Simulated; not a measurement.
# Au2P2Pt2, Hartree-Fock: a self-consistent calculation at fixed positions

Program: an electronic-structure code (development build), plane waves with its own PAW datasets. The cell is a known structure type with other elements put in, then strained and with its atoms displaced. It was generated, and needn't be a real material.

## Input

Lengths are in Å, energies in eV and positions fractional. Keys for the starting density, mixing and convergence are left out.

```yaml
crystal:
  lattice:
    - [2.007748, 3.4616, -0.007243]
    - [-1.846423, 3.368459, 0.110459]
    - [-0.215774, 0.109245, 6.808238]
  atoms:
    - { symbol: Au, position: [0.332246, 0.342182, 0.763614] }
    - { symbol: Au, position: [0.730512, 0.647402, 0.224676] }
    - { symbol: P, position: [0.335639, 0.31205, 0.261282] }
    - { symbol: P, position: [0.675386, 0.66728, 0.73865] }
    - { symbol: Pt, position: [0.969242, 0.980762, 0.994873] }
    - { symbol: Pt, position: [0.048944, 0.954931, 0.510909] }
kpoints:
  mp_grid: { grid: [3, 3, 2], shift: [0, 0, 0] }
magnetization:
  spin_polarized: false
scf:
  occupations: { method: fermi_dirac }
hamiltonian:
  pseudopotentials: { kind: paw }
  xc: hf
basis:
  ecutwfc: 420
```

## Result

The hybrid ran on the mesh above. Its free energy and density were then corrected to a 5×6×3 mesh, by adding the change that a PBE run showed between the two meshes.

- Free energy: -52293.8541 eV per cell, -8715.6424 eV per atom (its zero depends on the PAW datasets)
- Valence electrons: 84
- k-points at the start of the run: 10
- Spin: not polarised

Electrons near each atom are the smooth valence density's integral over a sphere (radii in Å: Au 1.40, P 1.39, Pt 1.40). The spheres may overlap, only waves up to 11 Å⁻¹ are summed, and the values aren't ionic charges.

| Atom | Electrons |
|---|---|
| Au 1 | 18.60 |
| Au 2 | 18.61 |
| P 3 | 5.32 |
| P 4 | 5.18 |
| Pt 5 | 17.28 |
| Pt 6 | 17.20 |

Long-wave Fourier components of the smooth valence density, as its integral over the cell times exp(-iG·r), in electrons:

| h k l | d, Å | Re | Im |
|---|---|---|---|
| 0 0 1 | 6.796 | 3.61 | 1.79 |
| 1 0 0 | 3.422 | 13.6 | 0.28 |
| 1 1 0 | 3.411 | 6.03 | 5.98 |
| 0 0 2 | 3.398 | -5.01 | -2.74 |
| 0 1 0 | 3.281 | 6.90 | 4.17 |
| 1 0 -1 | 3.107 | -19.6 | 9.97 |
| 1 1 1 | 3.090 | -18.3 | 7.69 |
| 0 1 1 | 3.039 | 14.7 | 0.35 |
| 1 0 1 | 3.009 | 18.6 | 3.25 |
| 1 1 -1 | 3.008 | 13.6 | -0.89 |
| 0 1 -1 | 2.877 | -16.6 | -2.49 |
| 1 0 -2 | 2.461 | 19.6 | -0.70 |
| 1 1 2 | 2.448 | 25.1 | 1.20 |
| 0 1 2 | 2.448 | 32.6 | 4.55 |

This state isn't known to be the ground state.
